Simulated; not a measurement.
# Sc2Zn2As2, a composed functional: a self-consistent calculation at fixed positions

Program: an electronic-structure code (development build), plane waves with its own PAW datasets. The cell is a known structure type with other elements put in, then strained and with its atoms displaced. It was generated, and needn't be a real material.

## Input

Lengths are in Å, energies in eV and positions fractional. Keys for the starting density, mixing and convergence are left out.

```yaml
crystal:
  lattice:
    - [3.754281, 0.07232, -0.00702]
    - [-1.81451, 3.350736, 0.036308]
    - [-0.016984, 0.091627, 9.661246]
  atoms:
    - { symbol: Sc, position: [0.004141, 0.999241, 0.998132] }
    - { symbol: Sc, position: [0.004624, 0.996351, 0.497901] }
    - { symbol: Zn, position: [0.334318, 0.67156, 0.75014] }
    - { symbol: Zn, position: [0.676937, 0.324843, 0.25411] }
    - { symbol: As, position: [0.334415, 0.661998, 0.253123] }
    - { symbol: As, position: [0.673142, 0.345693, 0.749184] }
kpoints:
  mp_grid: { grid: [4, 4, 1], shift: [0, 0, 0] }
magnetization:
  spin_polarized: false
scf:
  occupations: { method: gaussian, width: 0.0141 }
hamiltonian:
  pseudopotentials: { kind: paw }
  xc:
    exchange: hjs_pbesol
    correlation: pbesol
    exx: { coeff: 0.343, omega: 0.222 }
basis:
  ecutwfc: 420
```

## Result

The hybrid ran on the mesh above. Its free energy and density were then corrected to a 5×5×2 mesh, by adding the change that a PBEsol run showed between the two meshes.

- Free energy: -20498.0382 eV per cell, -3416.3397 eV per atom (its zero depends on the PAW datasets)
- Valence electrons: 76
- k-points at the start of the run: 10
- Spin: not polarised

Electrons near each atom are the smooth valence density's integral over a sphere (radii in Å: Sc 1.40, Zn 1.40, As 1.40). The spheres may overlap, only waves up to 11 Å⁻¹ are summed, and the values aren't ionic charges.

| Atom | Electrons |
|---|---|
| Sc 1 | 9.16 |
| Sc 2 | 9.19 |
| Zn 3 | 12.01 |
| Zn 4 | 12.00 |
| As 5 | 14.52 |
| As 6 | 14.53 |

Long-wave Fourier components of the smooth valence density, as its integral over the cell times exp(-iG·r), in electrons:

| h k l | d, Å | Re | Im |
|---|---|---|---|
| 0 0 1 | 9.660 | -0.64 | -0.01 |
| 0 0 2 | 4.830 | -28.8 | 1.35 |
| 0 1 0 | 3.385 | -6.79 | 0.38 |
| 1 0 0 | 3.336 | -5.71 | 0.19 |
| 1 -1 0 | 3.230 | -6.86 | -0.08 |
| 0 0 3 | 3.220 | 1.44 | -0.07 |
| 0 1 1 | 3.214 | 2.32 | -0.66 |
| 0 1 -1 | 3.175 | -1.82 | 0.58 |
| 1 0 1 | 3.159 | -2.69 | -0.19 |
| 1 0 -1 | 3.147 | 3.11 | 0.06 |
| 1 -1 -1 | 3.075 | -3.62 | -0.47 |
| 1 -1 1 | 3.052 | 4.09 | 0.85 |
| 0 1 2 | 2.797 | 29.6 | -0.05 |
| 1 0 2 | 2.752 | 28.3 | -0.84 |

This state isn't known to be the ground state.
